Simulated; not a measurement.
# Sr2O6NH5Br2F2, PBE: a self-consistent calculation at fixed positions

Program: an electronic-structure code (development build), plane waves with its own PAW datasets. The cell is a stack of two films. It was generated, and needn't be a real material.

## Input

Lengths are in Å, energies in eV and positions fractional. Keys for the starting density, mixing and convergence are left out.

```yaml
crystal:
  lattice:
    - [3.581178, 0.001324, -0.046503]
    - [-0.002603, -6.964206, -0.066615]
    - [-0.115473, 0.084152, 8.858803]
  atoms:
    - { symbol: Sr, position: [0.607051, 0.896357, 0.447931] }
    - { symbol: Sr, position: [0.603305, 0.396452, 0.252301] }
    - { symbol: O, position: [0.611668, 0.084992, 0.054543] }
    - { symbol: O, position: [0.606235, 0.801468, 0.166746] }
    - { symbol: O, position: [0.607124, 0.301451, 0.53364] }
    - { symbol: "N", position: [0.610228, 0.891926, 0.056089] }
    - { symbol: O, position: [0.107002, 0.121109, 0.322425] }
    - { symbol: O, position: [0.107407, 0.442318, 0.055539] }
    - { symbol: O, position: [0.103333, 0.625785, 0.378082] }
    - { symbol: H, position: [0.107557, 0.051964, 0.234211] }
    - { symbol: H, position: [0.113715, 0.588513, 0.057993] }
    - { symbol: H, position: [0.105578, 0.54934, 0.462569] }
    - { symbol: H, position: [0.681262, 0.100006, 0.634068] }
    - { symbol: H, position: [0.182949, 0.682533, 0.67538] }
    - { symbol: Br, position: [0.690224, 0.44883, 0.812518] }
    - { symbol: Br, position: [0.18659, 0.10202, 0.88914] }
    - { symbol: F, position: [0.686897, 0.82829, 0.753191] }
    - { symbol: F, position: [0.187016, 0.714643, 0.947002] }
kpoints:
  mp_grid: { grid: [5, 3, 2], shift: [0.5, 0.0, 0.5] }
magnetization:
  spin_polarized: false
scf:
  occupations: { method: fermi_dirac }
  lower_state_search: "off"
hamiltonian:
  pseudopotentials: { kind: paw }
  xc: pbe
basis:
  ecutwfc: 420
```

## Result

- Free energy: -18127.5091 eV per cell, -1007.0838 eV per atom (its zero depends on the PAW datasets)
- Energy extrapolated to zero smearing: -18127.3573 eV per cell
- Valence electrons: 94
- k-points at the start of the run: 15
- Spin: not polarised

Electrons near each atom are the smooth valence density's integral over a sphere (radii in Å: Sr 1.40, O 0.95, N 1.02, H 0.66, Br 1.40, F 0.96). The spheres may overlap, only waves up to 11 Å⁻¹ are summed, and the values aren't ionic charges.

| Atom | Electrons |
|---|---|
| Sr 1 | 8.05 |
| Sr 2 | 8.07 |
| O 3 | 5.78 |
| O 4 | 6.10 |
| O 5 | 5.30 |
| N 6 | 5.99 |
| O 7 | 5.87 |
| O 8 | 5.70 |
| O 9 | 5.86 |
| H 10 | 1.24 |
| H 11 | 1.01 |
| H 12 | 1.18 |
| H 13 | 0.45 |
| H 14 | 0.38 |
| Br 15 | 5.64 |
| Br 16 | 5.87 |
| F 17 | 6.52 |
| F 18 | 6.63 |

Long-wave Fourier components of the smooth valence density, as its integral over the cell times exp(-iG·r), in electrons:

| h k l | d, Å | Re | Im |
|---|---|---|---|
| 0 0 1 | 8.855 | 10.1 | -11.4 |
| 0 1 0 | 6.963 | 3.40 | 5.74 |
| 0 1 -1 | 5.525 | 4.23 | 2.73 |
| 0 1 1 | 5.424 | -3.08 | 4.72 |
| 0 0 2 | 4.428 | 4.95 | 8.38 |
| 0 1 -2 | 3.769 | 6.08 | 1.02 |
| 0 1 2 | 3.704 | 0.33 | -0.01 |
| 1 0 0 | 3.580 | -9.40 | 7.73 |
| 0 2 0 | 3.482 | -1.95 | 7.70 |
| 1 0 -1 | 3.350 | 4.48 | -5.47 |
| 1 0 1 | 3.290 | -1.14 | -5.23 |
| 0 2 -1 | 3.261 | 5.17 | 2.93 |
| 0 2 1 | 3.219 | 0.79 | -6.19 |
| 1 -1 0 | 3.186 | -8.05 | 7.02 |

This state isn't known to be the ground state.
